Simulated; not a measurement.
# Ta4P4, r2SCAN: a self-consistent calculation at fixed positions

Program: an electronic-structure code (development build), plane waves with its own PAW datasets. The cell is a known structure type with other elements put in, at an estimated volume. It was generated, and needn't be a real material. It carries a charge of -2 e.

## Input

Lengths are in Å, energies in eV and positions fractional. Keys for the starting density, mixing and convergence are left out.

```yaml
crystal:
  lattice:
    - [6.190582, 0.0, 0.0]
    - [0.0, 5.592367, 0.0]
    - [0.0, 0.0, 3.262041]
  atoms:
    - { symbol: Ta, position: [0.16, 0.0, 0.25] }
    - { symbol: Ta, position: [0.84, 0.0, 0.75] }
    - { symbol: Ta, position: [0.66, 0.5, 0.75] }
    - { symbol: Ta, position: [0.34, 0.5, 0.25] }
    - { symbol: P, position: [0.63, 0.2, 0.25] }
    - { symbol: P, position: [0.37, 0.8, 0.75] }
    - { symbol: P, position: [0.13, 0.3, 0.75] }
    - { symbol: P, position: [0.87, 0.7, 0.25] }
kpoints:
  mp_grid: { grid: [3, 3, 6], shift: [0.0, 0.5, 0.5] }
magnetization:
  spin_polarized: false
scf:
  occupations: { method: methfessel_paxton, width: 0.0603 }
  lower_state_search: "off"
hamiltonian:
  pseudopotentials: { kind: paw }
  xc: r2scan
total_charge: -2
basis:
  ecutwfc: 500
```

## Result

- Free energy: -42778.0788 eV per cell, -5347.2599 eV per atom (its zero depends on the PAW datasets)
- Energy extrapolated to zero smearing: -42778.0785 eV per cell
- Valence electrons: 74
- k-points at the start of the run: 12
- Spin: not polarised

Electrons near each atom are the smooth valence density's integral over a sphere (radii in Å: Ta 1.40, P 1.39). The spheres may overlap, only waves up to 11 Å⁻¹ are summed, and the values aren't ionic charges.

| Atom | Electrons |
|---|---|
| Ta 1 | 12.34 |
| Ta 2 | 12.34 |
| Ta 3 | 12.34 |
| Ta 4 | 12.34 |
| P 5 | 5.66 |
| P 6 | 5.66 |
| P 7 | 5.66 |
| P 8 | 5.66 |

Long-wave Fourier components of the smooth valence density, as the integral over the cell of the density times exp(-iG·r), in electrons:

| h k l | d, Å | Re | Im |
|---|---|---|---|
| 1 1 0 | 4.150 | 16.9 | 0.00 |
| 1 -1 0 | 4.150 | 16.9 | 0.00 |
| 2 0 0 | 3.095 | -12.2 | 0.00 |
| 1 0 1 | 2.886 | -16.6 | 0.00 |
| 1 0 -1 | 2.886 | 16.6 | 0.00 |
| 0 2 0 | 2.796 | 19.4 | 0.00 |
| 2 1 0 | 2.708 | -5.45 | 0.00 |
| 2 -1 0 | 2.708 | 5.45 | 0.00 |
| 1 1 1 | 2.565 | 3.21 | 0.00 |
| 1 1 -1 | 2.565 | -3.21 | 0.00 |
| 1 -1 1 | 2.565 | -3.21 | 0.00 |
| 1 -1 -1 | 2.565 | 3.21 | 0.00 |
| 1 2 0 | 2.548 | 1.96 | 0.00 |
| 1 -2 0 | 2.548 | -1.96 | 0.00 |

This state isn't known to be the ground state.
